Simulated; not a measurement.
# AgPdHg2P2S6, revPBE: a self-consistent calculation at fixed positions

Program: an electronic-structure code (development build), plane waves with its own PAW datasets. The cell is a crystal's, with a point defect. It was generated, and needn't be a real material.

## Input

Lengths are in Å, energies in eV and positions fractional. Keys for the starting density, mixing and convergence are left out.

```yaml
crystal:
  lattice:
    - [-7.780583, -0.002427, 0.000298]
    - [-1.42289, -5.67908, 3.024821]
    - [-1.419348, 5.6792, 3.02671]
  atoms:
    - { symbol: Ag, position: [0.749916, 0.998255, 0.035169] }
    - { symbol: Pd, position: [0.258194, 0.043794, 0.962452] }
    - { symbol: Hg, position: [0.233209, 0.684625, 0.302454] }
    - { symbol: Hg, position: [0.693453, 0.346998, 0.705923] }
    - { symbol: P, position: [0.701489, 0.664153, 0.356485] }
    - { symbol: P, position: [0.197633, 0.375961, 0.679251] }
    - { symbol: S, position: [0.591592, 0.41025, 0.419937] }
    - { symbol: S, position: [0.078991, 0.438997, 0.426884] }
    - { symbol: S, position: [0.023548, 0.156844, 0.748681] }
    - { symbol: S, position: [0.52899, 0.748446, 0.184359] }
    - { symbol: S, position: [0.5609, 0.044889, 0.777536] }
    - { symbol: S, position: [0.084106, 0.759585, 0.008659] }
kpoints:
  mp_grid: { grid: [3, 4, 4], shift: [0.0, 0.0, 0.0] }
magnetization:
  spin_polarized: false
scf:
  occupations: { method: tetrahedron }
  lower_state_search: "off"
hamiltonian:
  pseudopotentials: { kind: paw }
  xc: revpbe
basis:
  ecutwfc: 420
```

## Result

- Free energy: -49165.5389 eV per cell, -4097.1282 eV per atom (its zero depends on the PAW datasets)
- Valence electrons: 123
- k-points at the start of the run: 26
- Spin: not polarised

Electrons near each atom are the smooth valence density's integral over a sphere (radii in Å: Ag 1.40, Pd 1.40, Hg 1.40, P 1.39, S 1.32). The spheres may overlap, only waves up to 11 Å⁻¹ are summed, and the values aren't ionic charges.

| Atom | Electrons |
|---|---|
| Ag 1 | 18.00 |
| Pd 2 | 17.07 |
| Hg 3 | 18.56 |
| Hg 4 | 18.59 |
| P 5 | 4.58 |
| P 6 | 4.51 |
| S 7 | 5.45 |
| S 8 | 5.28 |
| S 9 | 5.21 |
| S 10 | 5.45 |
| S 11 | 5.29 |
| S 12 | 5.34 |

Long-wave Fourier components of the smooth valence density, as its integral over the cell times exp(-iG·r), in electrons:

| h k l | d, Å | Re | Im |
|---|---|---|---|
| 1 0 0 | 7.042 | -5.21 | -0.19 |
| 0 1 -1 | 5.679 | 4.59 | -2.92 |
| 0 0 1 | 5.341 | 16.4 | 1.12 |
| 0 1 0 | 5.340 | 9.70 | -2.02 |
| 1 1 0 | 5.325 | 20.5 | 3.27 |
| 1 0 1 | 5.324 | -16.9 | -1.80 |
| 1 1 -1 | 4.422 | -22.2 | 4.21 |
| 1 -1 1 | 4.419 | 27.1 | 4.78 |
| 1 0 -1 | 3.648 | 17.6 | 2.17 |
| 1 -1 0 | 3.647 | -18.1 | -2.00 |
| 2 1 0 | 3.633 | -15.9 | 10.9 |
| 2 0 1 | 3.631 | -11.4 | 11.4 |
| 2 0 0 | 3.521 | -41.6 | -26.1 |
| 1 1 1 | 3.343 | 2.98 | 1.53 |

This state isn't known to be the ground state.
